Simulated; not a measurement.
# TmSi2Mn2, PBE: a self-consistent calculation at fixed positions

Program: an electronic-structure code (development build), plane waves with its own PAW datasets. The cell is a known structure type with other elements put in, then strained and with its atoms displaced. It was generated, and needn't be a real material.

## Input

Lengths are in Å, energies in eV and positions fractional. Keys for the starting density, mixing and convergence are left out.

```yaml
crystal:
  lattice:
    - [0.003582, 3.8312, 0.018642]
    - [3.934888, 0.003582, 0.022466]
    - [1.939923, 1.893067, -5.213178]
  atoms:
    - { symbol: Tm, position: [0.026829, 0.993433, 0.018928] }
    - { symbol: Si, position: [0.406949, 0.408851, 0.224579] }
    - { symbol: Si, position: [0.581566, 0.665333, 0.776795] }
    - { symbol: Mn, position: [0.759558, 0.251959, 0.482019] }
    - { symbol: Mn, position: [0.341172, 0.769513, 0.468876] }
kpoints:
  mp_grid: { grid: [5, 5, 4], shift: [0.0, 0.0, 0.5] }
magnetization:
  spin_polarized: false
scf:
  occupations: { method: fermi_dirac }
  lower_state_search: "off"
hamiltonian:
  pseudopotentials: { kind: paw }
  xc: pbe
basis:
  ecutwfc: 420
```

## Result

- Free energy: -21981.9026 eV per cell, -4396.3805 eV per atom (its zero depends on the PAW datasets)
- Energy extrapolated to zero smearing: -21981.6402 eV per cell
- Valence electrons: 61
- k-points at the start of the run: 50
- Spin: not polarised

Electrons near each atom are the smooth valence density's integral over a sphere (radii in Å: Tm 1.40, Si 1.40, Mn 1.40). The spheres may overlap, only waves up to 11 Å⁻¹ are summed, and the values aren't ionic charges.

| Atom | Electrons |
|---|---|
| Tm 1 | 20.99 |
| Si 2 | 3.93 |
| Si 3 | 3.75 |
| Mn 4 | 14.80 |
| Mn 5 | 14.87 |

Long-wave Fourier components of the smooth valence density, as its integral over the cell times exp(-iG·r), in electrons:

| h k l | d, Å | Re | Im |
|---|---|---|---|
| 0 0 1 | 5.233 | -5.45 | -6.43 |
| 0 1 0 | 3.697 | 16.5 | 1.22 |
| 0 1 1 | 3.669 | 14.3 | -0.68 |
| 1 0 0 | 3.609 | 8.62 | -1.22 |
| 1 0 1 | 3.587 | 19.3 | -5.80 |
| 1 1 1 | 2.747 | -2.33 | 0.34 |
| 1 -1 0 | 2.743 | -2.53 | 2.13 |
| 0 1 -1 | 2.625 | 13.3 | 2.49 |
| 0 0 2 | 2.617 | 30.6 | 2.35 |
| 0 1 2 | 2.596 | 14.2 | -3.08 |
| 1 0 -1 | 2.592 | 19.8 | -3.22 |
| 1 0 2 | 2.567 | 10.6 | -5.56 |
| 1 1 0 | 2.447 | 29.7 | -8.19 |
| 1 -1 1 | 2.430 | 30.3 | -6.14 |

This state isn't known to be the ground state.
